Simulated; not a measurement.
# Cl8Tl2PdAg2, PBE: a self-consistent calculation at fixed positions

Program: an electronic-structure code (development build), plane waves with its own PAW datasets. The cell is a known structure type with other elements put in, then strained and with its atoms displaced. It was generated, and needn't be a real material.

## Input

Lengths are in Å, energies in eV and positions fractional. Keys for the starting density, mixing and convergence are left out.

```yaml
crystal:
  lattice:
    - [5.586133, 3.329525, -0.060621]
    - [5.521681, -3.220719, 0.032849]
    - [3.177823, 0.15876, -9.275701]
  atoms:
    - { symbol: Cl, position: [0.909712, 0.904643, 0.710586] }
    - { symbol: Cl, position: [0.079281, 0.084954, 0.30812] }
    - { symbol: Tl, position: [0.390955, 0.396717, 0.837992] }
    - { symbol: Tl, position: [0.61553, 0.584739, 0.182179] }
    - { symbol: Pd, position: [0.989694, 0.991721, 0.014606] }
    - { symbol: Cl, position: [0.354618, 0.348886, 0.497303] }
    - { symbol: Cl, position: [0.663307, 0.633202, 0.504828] }
    - { symbol: Ag, position: [0.140306, 0.12259, 0.596198] }
    - { symbol: Ag, position: [0.855786, 0.863153, 0.41351] }
    - { symbol: Cl, position: [0.902693, 0.383016, 0.86945] }
    - { symbol: Cl, position: [0.62616, 0.113249, 0.126885] }
    - { symbol: Cl, position: [0.092858, 0.616502, 0.133817] }
    - { symbol: Cl, position: [0.369549, 0.888669, 0.872212] }
kpoints:
  mp_grid: { grid: [3, 3, 2], shift: [0.5, 0.5, 0.0] }
magnetization:
  spin_polarized: false
scf:
  occupations: { method: fermi_dirac }
  lower_state_search: "off"
hamiltonian:
  pseudopotentials: { kind: paw }
  xc: pbe
basis:
  ecutwfc: 420
```

## Result

- Free energy: -53685.2094 eV per cell, -4129.6315 eV per atom (its zero depends on the PAW datasets)
- Energy extrapolated to zero smearing: -53685.0549 eV per cell
- Valence electrons: 138
- k-points at the start of the run: 10
- Spin: not polarised

Electrons near each atom are the smooth valence density's integral over a sphere (radii in Å: Cl 1.28, Tl 1.40, Pd 1.40, Ag 1.40). The spheres may overlap, only waves up to 11 Å⁻¹ are summed, and the values aren't ionic charges.

| Atom | Electrons |
|---|---|
| Cl 1 | 6.15 |
| Cl 2 | 6.17 |
| Tl 3 | 11.09 |
| Tl 4 | 11.09 |
| Pd 5 | 17.52 |
| Cl 6 | 6.18 |
| Cl 7 | 6.23 |
| Ag 8 | 17.92 |
| Ag 9 | 18.02 |
| Cl 10 | 6.16 |
| Cl 11 | 6.32 |
| Cl 12 | 6.24 |
| Cl 13 | 6.20 |

Long-wave Fourier components of the smooth valence density, as its integral over the cell times exp(-iG·r), in electrons:

| h k l | d, Å | Re | Im |
|---|---|---|---|
| 0 0 1 | 9.265 | -1.28 | -1.06 |
| 1 0 0 | 5.579 | 25.3 | 2.33 |
| 0 1 0 | 5.532 | 23.6 | 0.67 |
| 1 1 1 | 5.382 | 28.3 | 1.29 |
| 1 0 1 | 5.260 | 16.0 | -0.88 |
| 1 1 0 | 5.249 | 14.8 | 2.01 |
| 0 1 1 | 5.094 | 10.2 | -0.14 |
| 0 0 2 | 4.633 | 17.4 | -1.16 |
| 0 1 -1 | 4.467 | -22.9 | -1.73 |
| 1 0 -1 | 4.411 | -24.4 | 0.30 |
| 1 1 2 | 4.223 | -14.5 | 0.75 |
| 1 1 -1 | 4.037 | 12.0 | 4.12 |
| 1 0 2 | 3.970 | 9.06 | -2.60 |
| 0 1 2 | 3.843 | 9.72 | -2.75 |

This state isn't known to be the ground state.
